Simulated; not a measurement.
# P6Zn6Pr2Cd, r2SCAN: a self-consistent calculation at fixed positions

Program: an electronic-structure code (development build), plane waves with its own PAW datasets. The cell is a crystal's, with a point defect. It was generated, and needn't be a real material.

## Input

Lengths are in Å, energies in eV and positions fractional. Keys for the starting density, mixing and convergence are left out.

```yaml
crystal:
  lattice:
    - [2.152231, 3.54037, 0.011026]
    - [-2.165931, 3.54828, -0.025219]
    - [0.178999, -0.040471, 20.354905]
  atoms:
    - { symbol: P, position: [0.325295, 0.338222, 0.588699] }
    - { symbol: P, position: [0.673276, 0.667675, 0.084456] }
    - { symbol: P, position: [0.330028, 0.340539, 0.91395] }
    - { symbol: P, position: [0.667715, 0.665646, 0.414026] }
    - { symbol: Zn, position: [0.334036, 0.340231, 0.130442] }
    - { symbol: Zn, position: [0.667258, 0.677144, 0.630834] }
    - { symbol: Zn, position: [0.341469, 0.321356, 0.370372] }
    - { symbol: Zn, position: [0.680234, 0.666142, 0.868088] }
    - { symbol: Zn, position: [0.331897, 0.332791, 0.752534] }
    - { symbol: Zn, position: [0.645787, 0.675264, 0.249593] }
    - { symbol: P, position: [0.335888, 0.339278, 0.25036] }
    - { symbol: P, position: [0.678456, 0.657167, 0.746934] }
    - { symbol: Pr, position: [0.002106, 0.00388, 0.997727] }
    - { symbol: Pr, position: [0.004075, 0.017008, 0.500223] }
    - { symbol: Cd, position: [0.024593, 0.982364, 0.259109] }
kpoints:
  mp_grid: { grid: [5, 5, 1], shift: [0.5, 0.0, 0.0] }
magnetization:
  spin_polarized: false
scf:
  occupations: { method: fermi_dirac }
  lower_state_search: standard
hamiltonian:
  pseudopotentials: { kind: paw }
  xc: r2scan
total_charge: -2
basis:
  ecutwfc: 500
```

## Result

- Free energy: -46657.6643 eV per cell, -3110.5110 eV per atom (its zero depends on the PAW datasets)
- Energy extrapolated to zero smearing: -46657.2995 eV per cell
- Valence electrons: 150
- k-points at the start of the run: 13
- Spin: not polarised

Electrons near each atom are the smooth valence density's integral over a sphere (radii in Å: P 1.39, Zn 1.40, Pr 1.40, Cd 1.40). The spheres may overlap, only waves up to 11 Å⁻¹ are summed, and the values aren't ionic charges.

| Atom | Electrons |
|---|---|
| P 1 | 4.59 |
| P 2 | 4.57 |
| P 3 | 4.60 |
| P 4 | 4.58 |
| Zn 5 | 11.26 |
| Zn 6 | 11.27 |
| Zn 7 | 11.29 |
| Zn 8 | 11.19 |
| Zn 9 | 11.25 |
| Zn 10 | 11.92 |
| P 11 | 5.19 |
| P 12 | 4.71 |
| Pr 13 | 10.48 |
| Pr 14 | 10.48 |
| Cd 15 | 19.38 |

Long-wave Fourier components of the smooth valence density, as its integral over the cell times exp(-iG·r), in electrons:

| h k l | d, Å | Re | Im |
|---|---|---|---|
| 0 0 1 | 20.353 | -1.06 | -19.3 |
| 0 0 2 | 10.176 | -22.2 | 2.61 |
| 0 0 3 | 6.784 | 2.86 | 18.0 |
| 0 0 4 | 5.088 | 14.0 | -3.70 |
| 0 0 5 | 4.071 | -3.29 | -15.4 |
| 0 1 0 | 3.694 | -5.61 | 1.20 |
| 1 0 0 | 3.681 | -6.75 | -2.55 |
| 0 1 -1 | 3.645 | 3.62 | 15.8 |
| 1 0 1 | 3.631 | -10.4 | -12.4 |
| 0 1 1 | 3.624 | -7.38 | -14.7 |
| 1 0 -1 | 3.615 | 10.0 | 12.8 |
| 1 1 0 | 3.544 | -6.87 | -1.24 |
| 1 1 -1 | 3.494 | -6.32 | 17.6 |
| 0 1 -2 | 3.491 | 8.13 | -5.01 |

This state isn't known to be the ground state.
